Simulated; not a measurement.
# CBr2H2, a composed functional: a self-consistent calculation at fixed positions

Program: an electronic-structure code (development build), plane waves with its own PAW datasets. The system is an isolated atom, molecule or cluster in a periodic box.

## Input

Lengths are in Å, energies in eV and positions fractional. Keys for the starting density, mixing and convergence are left out.

```yaml
crystal:
  lattice:
    - [12.52536, 0.0, 0.0]
    - [0.0, 12.645287, 0.0]
    - [0.0, 0.0, 11.739996]
  atoms:
    - { symbol: C, position: [0.550333318, 0.548514907, 0.514089634] }
    - { symbol: Br, position: [0.536808474, 0.401054861, 0.567528711] }
    - { symbol: H, position: [0.595105162, 0.544976478, 0.431980867] }
    - { symbol: H, position: [0.58493475, 0.594069856, 0.568019133] }
    - { symbol: Br, position: [0.404894838, 0.598945139, 0.489125911] }
kpoints:
  mp_grid: { grid: [1, 1, 1], shift: [0.0, 0.0, 0.0] }
magnetization:
  spin_polarized: false
scf:
  occupations: { method: fermi_dirac }
  lower_state_search: "off"
hamiltonian:
  pseudopotentials: { kind: paw }
  xc: { exchange: b88, correlation: none }
basis:
  ecutwfc: 420
```

## Result

- Free energy: -5773.3641 eV per cell, -1154.6728 eV per atom (its zero depends on the PAW datasets)
- Energy extrapolated to zero smearing: -5773.3641 eV per cell
- Valence electrons: 20
- k-points at the start of the run: 1
- Spin: not polarised

Electrons near each atom are the smooth valence density's integral over a sphere (radii in Å: C 1.06, Br 1.40, H 0.66). The spheres may overlap, only waves up to 11 Å⁻¹ are summed, and the values aren't ionic charges.

| Atom | Electrons |
|---|---|
| C 1 | 4.28 |
| Br 2 | 6.09 |
| H 3 | 0.85 |
| H 4 | 1.07 |
| Br 5 | 6.11 |

Long-wave Fourier components of the smooth valence density, as its integral over the cell times exp(-iG·r), in electrons:

| h k l | d, Å | Re | Im |
|---|---|---|---|
| 0 1 0 | 12.645 | -16.2 | 1.88 |
| 1 0 0 | 12.525 | -17.3 | -0.09 |
| 0 0 1 | 11.740 | -18.1 | 2.62 |
| 1 1 0 | 8.899 | 16.2 | -1.38 |
| 1 -1 0 | 8.899 | 11.8 | 0.95 |
| 0 1 1 | 8.604 | 16.3 | -4.12 |
| 0 1 -1 | 8.604 | 13.2 | -0.01 |
| 1 0 1 | 8.566 | 14.7 | -2.25 |
| 1 0 -1 | 8.566 | 16.6 | 2.69 |
| 1 1 1 | 7.092 | -15.4 | 3.55 |
| 1 1 -1 | 7.092 | -14.0 | -0.61 |
| 1 -1 1 | 7.092 | -8.59 | 0.53 |
| 1 -1 -1 | 7.092 | -12.8 | -3.08 |
| 0 2 0 | 6.323 | 7.56 | -3.10 |

This state isn't known to be the ground state.
